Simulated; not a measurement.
# Ta2I4O2, Hartree-Fock: a self-consistent calculation at fixed positions

Program: an electronic-structure code (development build), plane waves with its own PAW datasets. The cell matches entry 2004011 of the Crystallography Open Database, at 0.971 times its volume per atom.

## Input

Lengths are in Å, energies in eV and positions fractional. Keys for the starting density, mixing and convergence are left out.

```yaml
crystal:
  lattice:
    - [0.0, 3.825577, 0.0]
    - [7.578759, -1.912789, 0.0]
    - [1.956335, 0.0, -7.13158]
  atoms:
    - { symbol: Ta, position: [0.00031, 0.00062, 0.7074] }
    - { symbol: Ta, position: [0.99969, 0.99938, 0.2926] }
    - { symbol: I, position: [0.12782, 0.25564, 0.9322] }
    - { symbol: I, position: [0.87218, 0.74436, 0.0678] }
    - { symbol: I, position: [0.15473, 0.30946, 0.4143] }
    - { symbol: I, position: [0.84527, 0.69054, 0.5857] }
    - { symbol: O, position: [0.4977, 0.9954, 0.707] }
    - { symbol: O, position: [0.5023, 0.0046, 0.293] }
kpoints:
  mp_grid: { grid: [3, 2, 2], shift: [0, 0, 0] }
magnetization:
  spin_polarized: false
scf:
  occupations: { method: fermi_dirac }
hamiltonian:
  pseudopotentials: { kind: paw }
  xc: hf
basis:
  ecutwfc: 420
```

## Result

The hybrid ran on the mesh above. Its free energy and density were then corrected to a 5×3×3 mesh, by adding the change that a PBE run showed between the two meshes.

- Free energy: -50537.7724 eV per cell, -6317.2216 eV per atom (its zero depends on the PAW datasets)
- Valence electrons: 106
- k-points at the start of the run: 8
- Spin: not polarised

Electrons near each atom are the smooth valence density's integral over a sphere (radii in Å: Ta 1.40, I 1.40, O 0.95). The spheres may overlap, only waves up to 11 Å⁻¹ are summed, and the values aren't ionic charges.

| Atom | Electrons |
|---|---|
| Ta 1 | 11.29 |
| Ta 2 | 11.29 |
| I 3 | 15.22 |
| I 4 | 15.22 |
| I 5 | 15.24 |
| I 6 | 15.24 |
| O 7 | 5.97 |
| O 8 | 5.97 |

Long-wave Fourier components of the smooth valence density, as the integral over the cell of the density times exp(-iG·r), in electrons:

| h k l | d, Å | Re | Im |
|---|---|---|---|
| 0 1 0 | 7.309 | 21.6 | 0.00 |
| 0 0 1 | 7.132 | -7.31 | 0.00 |
| 0 1 1 | 5.952 | -2.50 | 0.00 |
| 0 1 -1 | 4.539 | 1.56 | 0.00 |
| 1 0 0 | 3.701 | 35.2 | 0.00 |
| 1 -1 0 | 3.701 | 35.2 | 0.00 |
| 0 2 1 | 3.670 | -6.36 | 0.00 |
| 0 2 0 | 3.654 | -15.4 | 0.00 |
| 0 1 2 | 3.602 | 10.8 | 0.00 |
| 0 0 2 | 3.566 | 4.95 | 0.00 |
| 1 0 1 | 3.379 | -0.61 | 0.00 |
| 1 -1 -1 | 3.379 | -0.61 | 0.00 |
| 1 0 -1 | 3.199 | 4.47 | 0.00 |
| 1 -1 1 | 3.199 | 4.47 | 0.00 |

This state isn't known to be the ground state.
